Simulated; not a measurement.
# Er4Se8Ag4, PBE: a self-consistent calculation at fixed positions

Program: an electronic-structure code (development build), plane waves with its own PAW datasets. The cell matches entry 1509310 of the Crystallography Open Database, at 1.040 times its volume per atom.

## Input

Lengths are in Å, energies in eV and positions fractional. Keys for the starting density, mixing and convergence are left out.

```yaml
crystal:
  lattice:
    - [6.961449, 0.0, 0.0]
    - [0.0, 13.973563, 0.0]
    - [0.0, 0.0, 4.225508]
  atoms:
    - { symbol: Er, position: [0.2897, 0.1293, 0.231] }
    - { symbol: Er, position: [0.2103, 0.8707, 0.731] }
    - { symbol: Er, position: [0.7897, 0.3707, 0.769] }
    - { symbol: Er, position: [0.7103, 0.6293, 0.269] }
    - { symbol: Se, position: [0.4849, 0.0268, 0.7319] }
    - { symbol: Se, position: [0.0151, 0.9732, 0.2319] }
    - { symbol: Se, position: [0.9849, 0.4732, 0.2681] }
    - { symbol: Se, position: [0.5151, 0.5268, 0.7681] }
    - { symbol: Se, position: [0.0888, 0.228, 0.7366] }
    - { symbol: Se, position: [0.4112, 0.772, 0.2366] }
    - { symbol: Se, position: [0.5888, 0.272, 0.2634] }
    - { symbol: Se, position: [0.9112, 0.728, 0.7634] }
    - { symbol: Ag, position: [0.295, 0.3783, 0.0002] }
    - { symbol: Ag, position: [0.205, 0.6217, 0.5002] }
    - { symbol: Ag, position: [0.795, 0.1217, 0.9998] }
    - { symbol: Ag, position: [0.705, 0.8783, 0.4998] }
kpoints:
  mp_grid: { grid: [3, 2, 4], shift: [0.0, 0.0, 0.5] }
magnetization:
  spin_polarized: false
scf:
  occupations: { method: fermi_dirac }
  lower_state_search: "off"
hamiltonian:
  pseudopotentials: { kind: paw }
  xc: pbe
basis:
  ecutwfc: 420
```

## Result

- Free energy: -122476.3517 eV per cell, -7654.7720 eV per atom (its zero depends on the PAW datasets)
- Energy extrapolated to zero smearing: -122475.1832 eV per cell
- Valence electrons: 292
- k-points at the start of the run: 8
- Spin: not polarised

Electrons near each atom are the smooth valence density's integral over a sphere (radii in Å: Er 1.40, Se 1.40, Ag 1.40). The spheres may overlap, only waves up to 11 Å⁻¹ are summed, and the values aren't ionic charges.

| Atom | Electrons |
|---|---|
| Er 1 | 19.91 |
| Er 2 | 19.91 |
| Er 3 | 19.91 |
| Er 4 | 19.91 |
| Se 5 | 15.04 |
| Se 6 | 15.04 |
| Se 7 | 15.04 |
| Se 8 | 15.04 |
| Se 9 | 15.05 |
| Se 10 | 15.05 |
| Se 11 | 15.05 |
| Se 12 | 15.05 |
| Ag 13 | 17.90 |
| Ag 14 | 17.90 |
| Ag 15 | 17.90 |
| Ag 16 | 17.90 |

Long-wave Fourier components of the smooth valence density, as its integral over the cell times exp(-iG·r), in electrons:

| h k l | d, Å | Re | Im |
|---|---|---|---|
| 0 2 0 | 6.987 | -2.45 | 0.00 |
| 1 1 0 | 6.231 | 0.00 | -14.2 |
| 1 -1 0 | 6.231 | 0.00 | -14.2 |
| 1 2 0 | 4.931 | 0.00 | 5.40 |
| 1 -2 0 | 4.931 | 0.00 | -5.40 |
| 0 1 1 | 4.045 | 0.00 | -42.0 |
| 0 1 -1 | 4.045 | 0.00 | -42.0 |
| 1 3 0 | 3.871 | 0.00 | 18.4 |
| 1 -3 0 | 3.871 | 0.00 | 18.4 |
| 0 2 1 | 3.616 | -34.6 | 0.00 |
| 0 2 -1 | 3.616 | 34.6 | 0.00 |
| 1 0 1 | 3.612 | 0.00 | 8.81 |
| 1 0 -1 | 3.612 | 0.00 | -8.81 |
| 1 1 1 | 3.497 | 14.8 | 18.6 |

This state isn't known to be the ground state.
